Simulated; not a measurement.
# Th2Si4Mn4, PBE: a self-consistent calculation at fixed positions

Program: an electronic-structure code (development build), plane waves with its own PAW datasets. The cell is strained, with displaced atoms. It was generated, and needn't be a real material.

## Input

Lengths are in Å, energies in eV and positions fractional. Keys for the starting density, mixing and convergence are left out.

```yaml
crystal:
  lattice:
    - [0.015805, 7.979961, 0.015401]
    - [3.98115, 0.007902, -0.006586]
    - [2.00312, 1.988894, -5.250831]
  atoms:
    - { symbol: Th, position: [0.976567, 0.969254, 0.009946] }
    - { symbol: Th, position: [0.493838, 0.031359, 0.008723] }
    - { symbol: Si, position: [0.201829, 0.400508, 0.239134] }
    - { symbol: Si, position: [0.675371, 0.339408, 0.249124] }
    - { symbol: Si, position: [0.314347, 0.608679, 0.762667] }
    - { symbol: Si, position: [0.800256, 0.648733, 0.774105] }
    - { symbol: Mn, position: [0.371958, 0.239953, 0.517508] }
    - { symbol: Mn, position: [0.867925, 0.266364, 0.477664] }
    - { symbol: Mn, position: [0.142796, 0.742144, 0.506401] }
    - { symbol: Mn, position: [0.625114, 0.71522, 0.500402] }
kpoints:
  mp_grid: { grid: [3, 5, 4], shift: [0.5, 0.0, 0.5] }
magnetization:
  spin_polarized: false
scf:
  occupations: { method: fermi_dirac }
  lower_state_search: "off"
hamiltonian:
  pseudopotentials: { kind: paw }
  xc: pbe
basis:
  ecutwfc: 420
```

## Result

- Free energy: -44610.0535 eV per cell, -4461.0053 eV per atom (its zero depends on the PAW datasets)
- Energy extrapolated to zero smearing: -44609.7941 eV per cell
- Valence electrons: 100
- k-points at the start of the run: 30
- Spin: not polarised

Electrons near each atom are the smooth valence density's integral over a sphere (radii in Å: Th 1.40, Si 1.40, Mn 1.40). The spheres may overlap, only waves up to 11 Å⁻¹ are summed, and the values aren't ionic charges.

| Atom | Electrons |
|---|---|
| Th 1 | 8.58 |
| Th 2 | 8.63 |
| Si 3 | 3.72 |
| Si 4 | 3.91 |
| Si 5 | 3.86 |
| Si 6 | 3.67 |
| Mn 7 | 14.86 |
| Mn 8 | 14.67 |
| Mn 9 | 14.70 |
| Mn 10 | 14.83 |

Long-wave Fourier components of the smooth valence density, as its integral over the cell times exp(-iG·r), in electrons:

| h k l | d, Å | Re | Im |
|---|---|---|---|
| 1 0 0 | 7.469 | -2.32 | 0.17 |
| 1 0 1 | 5.253 | 4.01 | -0.14 |
| 0 0 1 | 5.251 | -35.7 | -0.83 |
| 2 0 0 | 3.735 | 1.55 | 2.23 |
| 0 1 1 | 3.727 | 8.17 | -0.23 |
| 2 0 1 | 3.725 | 10.7 | 1.44 |
| 1 0 -1 | 3.723 | -1.17 | 3.00 |
| 0 1 0 | 3.719 | 2.48 | -0.24 |
| 1 1 1 | 3.518 | -3.30 | 3.65 |
| 1 -1 0 | 3.504 | -0.79 | -3.22 |
| 1 1 0 | 3.178 | 1.20 | -0.04 |
| 1 -1 -1 | 3.177 | -0.65 | -1.46 |
| 2 1 1 | 2.824 | -29.8 | -0.43 |
| 2 -1 0 | 2.813 | -29.2 | 4.55 |

This state isn't known to be the ground state.
